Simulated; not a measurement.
# V2F6Br, PBE: a self-consistent calculation at fixed positions

Program: an electronic-structure code (development build), plane waves with its own PAW datasets. The cell is a crystal's, with a point defect. It was generated, and needn't be a real material.

## Input

Lengths are in Å, energies in eV and positions fractional. Keys for the starting density, mixing and convergence are left out.

```yaml
crystal:
  lattice:
    - [5.908627, 0.040823, -0.038106]
    - [-2.918959, 4.953351, 0.140613]
    - [-2.975557, 1.759166, 5.014127]
  atoms:
    - { symbol: V, position: [0.995466, 0.000135, 0.996598], spin: 2.0 }
    - { symbol: V, position: [0.499281, 0.50653, 0.499839], spin: 2.0 }
    - { symbol: F, position: [0.655287, 0.748581, 0.758385], spin: 0.0 }
    - { symbol: F, position: [0.252656, 0.151111, 0.746082], spin: 0.0 }
    - { symbol: F, position: [0.852845, 0.348243, 0.753056], spin: 0.0 }
    - { symbol: F, position: [0.350927, 0.255761, 0.246045], spin: 0.0 }
    - { symbol: F, position: [0.751225, 0.848809, 0.251131], spin: 0.0 }
    - { symbol: F, position: [0.146388, 0.647575, 0.245172], spin: 0.0 }
    - { symbol: Br, position: [0.157539, 0.721109, 0.761465], spin: 0.0 }
kpoints:
  mp_grid: { grid: [4, 4, 4], shift: [0.0, 0.0, 0.5] }
magnetization:
  spin_polarized: true
scf:
  occupations: { method: cold, width: 0.125 }
hamiltonian:
  pseudopotentials: { kind: paw }
  xc: pbe
total_charge: -1
basis:
  ecutwfc: 420
```

## Result

- Free energy: -13454.2440 eV per cell, -1494.9160 eV per atom (its zero depends on the PAW datasets)
- Energy extrapolated to zero smearing: -13454.2464 eV per cell
- Valence electrons: 76
- k-points at the start of the run: 32
- Spin: collinear
- Total spin moment of the cell: about 6.0 μB

Electrons near each atom are the smooth valence density's integral over a sphere (radii in Å: V 1.40, F 0.96, Br 1.40). The spheres may overlap, only waves up to 11 Å⁻¹ are summed, and the values aren't ionic charges. The spin moments are the program's own, from other spheres that don't overlap.

| Atom | Electrons | Spin moment, μB |
|---|---|---|
| V 1 | 11.85 | 2.07 |
| V 2 | 11.82 | 2.12 |
| F 3 | 6.69 | 0.00 |
| F 4 | 6.69 | 0.06 |
| F 5 | 6.73 | 0.09 |
| F 6 | 6.67 | 0.00 |
| F 7 | 6.69 | 0.01 |
| F 8 | 6.69 | 0.01 |
| Br 9 | 6.17 | 0.24 |

Long-wave Fourier components of the smooth valence density, as its integral over the cell times exp(-iG·r), in electrons:

| h k l | d, Å | Re | Im |
|---|---|---|---|
| 0 0 1 | 4.950 | 0.97 | 5.00 |
| 1 0 0 | 4.853 | 2.93 | -3.76 |
| 1 -1 -1 | 4.832 | -2.36 | 4.17 |
| 0 1 0 | 4.644 | -1.22 | 5.27 |
| 0 1 1 | 4.226 | 22.6 | -0.04 |
| 1 0 -1 | 4.184 | 23.7 | -2.32 |
| 1 -1 0 | 4.104 | 23.6 | -0.95 |
| 1 -1 -2 | 3.044 | 12.6 | 1.51 |
| 1 0 1 | 3.023 | 12.2 | 2.01 |
| 2 -1 -1 | 2.954 | 3.78 | 3.26 |
| 1 1 0 | 2.907 | 3.92 | 2.47 |
| 0 1 -1 | 2.906 | 11.8 | 0.13 |
| 1 -2 -1 | 2.872 | 4.53 | 1.64 |
| 0 1 2 | 2.606 | -0.27 | -1.40 |

This state isn't known to be the ground state.
